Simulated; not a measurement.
# NYb, r2SCAN50: a self-consistent calculation at fixed positions

Program: an electronic-structure code (development build), plane waves with its own PAW datasets. The cell is a known structure type with other elements put in, at an estimated volume. It was generated, and needn't be a real material.

## Input

Lengths are in Å, energies in eV and positions fractional. Keys for the starting density, mixing and convergence are left out.

```yaml
crystal:
  lattice:
    - [0.0, 2.388524, 2.388524]
    - [2.388524, 0.0, 2.388524]
    - [2.388524, 2.388524, 0.0]
  atoms:
    - { symbol: "N", position: [0.0, 0.0, 0.0], spin: 0.0 }
    - { symbol: Yb, position: [0.5, 0.5, 0.5], spin: 1.0 }
kpoints:
  mp_grid: { grid: [6, 6, 6], shift: [0, 0, 0] }
magnetization:
  spin_polarized: true
scf:
  occupations: { method: fermi_dirac }
hamiltonian:
  pseudopotentials: { kind: paw }
  xc: r2scan50
basis:
  ecutwfc: 500
```

## Result

- Free energy: -14184.2229 eV per cell, -7092.1115 eV per atom (its zero depends on the PAW datasets)
- Energy extrapolated to zero smearing: -14184.2229 eV per cell
- Valence electrons: 29
- k-points at the start of the run: 16
- Spin: collinear
- Total spin moment of the cell: about 1.0 μB

Electrons near each atom are the smooth valence density's integral over a sphere (radii in Å: N 1.02, Yb 1.40). The spheres may overlap, only waves up to 11 Å⁻¹ are summed, and the values aren't ionic charges. The spin moments are the program's own, from other spheres that don't overlap.

| Atom | Electrons | Spin moment, μB |
|---|---|---|
| N 1 | 4.97 | -0.01 |
| Yb 2 | 22.05 | 1.00 |

Long-wave Fourier components of the smooth valence density, as its integral over the cell times exp(-iG·r), in electrons:

| h k l | d, Å | Re | Im |
|---|---|---|---|
| 0 0 1 | 2.758 | -12.1 | 0.00 |
| 0 1 0 | 2.758 | -12.1 | 0.00 |
| 1 0 0 | 2.758 | -12.1 | 0.00 |
| 1 1 1 | 2.758 | -12.1 | 0.00 |
| 0 1 1 | 2.389 | 16.7 | 0.00 |
| 1 0 1 | 2.389 | 16.7 | 0.00 |
| 1 1 0 | 2.389 | 16.7 | 0.00 |
| 1 2 1 | 1.689 | 10.9 | 0.00 |
| 2 1 1 | 1.689 | 10.9 | 0.00 |
| 0 1 -1 | 1.689 | 10.9 | 0.00 |
| 1 0 -1 | 1.689 | 10.9 | 0.00 |
| 1 1 2 | 1.689 | 10.9 | 0.00 |
| 1 -1 0 | 1.689 | 10.9 | 0.00 |
| 0 1 2 | 1.440 | -6.50 | 0.00 |

This state isn't known to be the ground state.
